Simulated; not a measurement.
# Sn4, r2SCAN: a self-consistent calculation at fixed positions

Program: an electronic-structure code (development build), plane waves with its own PAW datasets. The cell is disordered. It was generated, and needn't be a real material.

## Input

Lengths are in Å, energies in eV and positions fractional. Keys for the starting density, mixing and convergence are left out.

```yaml
crystal:
  lattice:
    - [4.301197, -0.058632, -0.033381]
    - [0.818176, 4.182696, 0.476728]
    - [0.455367, -0.036578, 3.973421]
  atoms:
    - { symbol: Sn, position: [0.574088, 0.238855, 0.069897] }
    - { symbol: Sn, position: [0.986937, 0.116401, 0.538897] }
    - { symbol: Sn, position: [0.98829, 0.675008, 0.06875] }
    - { symbol: Sn, position: [0.491725, 0.657463, 0.524304] }
kpoints:
  mp_grid: { grid: [4, 4, 5], shift: [0.0, 0.0, 0.0] }
magnetization:
  spin_polarized: false
scf:
  occupations: { method: fermi_dirac }
  lower_state_search: "off"
hamiltonian:
  pseudopotentials: { kind: paw }
  xc: r2scan
basis:
  ecutwfc: 500
```

## Result

- Free energy: -24146.7964 eV per cell, -6036.6991 eV per atom (its zero depends on the PAW datasets)
- Energy extrapolated to zero smearing: -24146.7644 eV per cell
- Valence electrons: 56
- k-points at the start of the run: 42
- Spin: not polarised

Electrons near each atom are the smooth valence density's integral over a sphere (radii in Å: Sn 1.40). The spheres may overlap, only waves up to 11 Å⁻¹ are summed, and the values aren't ionic charges.

| Atom | Electrons |
|---|---|
| Sn 1 | 12.83 |
| Sn 2 | 12.79 |
| Sn 3 | 12.77 |
| Sn 4 | 12.78 |

Long-wave Fourier components of the smooth valence density, as its integral over the cell times exp(-iG·r), in electrons:

| h k l | d, Å | Re | Im |
|---|---|---|---|
| 1 0 0 | 4.218 | 1.04 | 5.69 |
| 0 1 0 | 4.197 | -1.94 | 0.61 |
| 0 0 1 | 3.954 | -1.46 | -4.48 |
| 1 1 0 | 3.257 | 10.9 | 3.20 |
| 0 1 1 | 3.045 | -4.50 | -0.12 |
| 1 0 1 | 3.018 | 2.69 | 4.08 |
| 1 0 -1 | 2.768 | -0.71 | 2.98 |
| 1 -1 0 | 2.756 | 2.24 | -1.47 |
| 0 1 -1 | 2.736 | -3.83 | -3.96 |
| 1 1 1 | 2.722 | -3.44 | 24.9 |
| 1 1 -1 | 2.348 | -15.9 | 17.0 |
| 1 -1 -1 | 2.275 | -5.65 | -23.3 |
| 1 -1 1 | 2.247 | -18.4 | -15.4 |
| 2 0 0 | 2.109 | 19.9 | -2.16 |

This state isn't known to be the ground state.
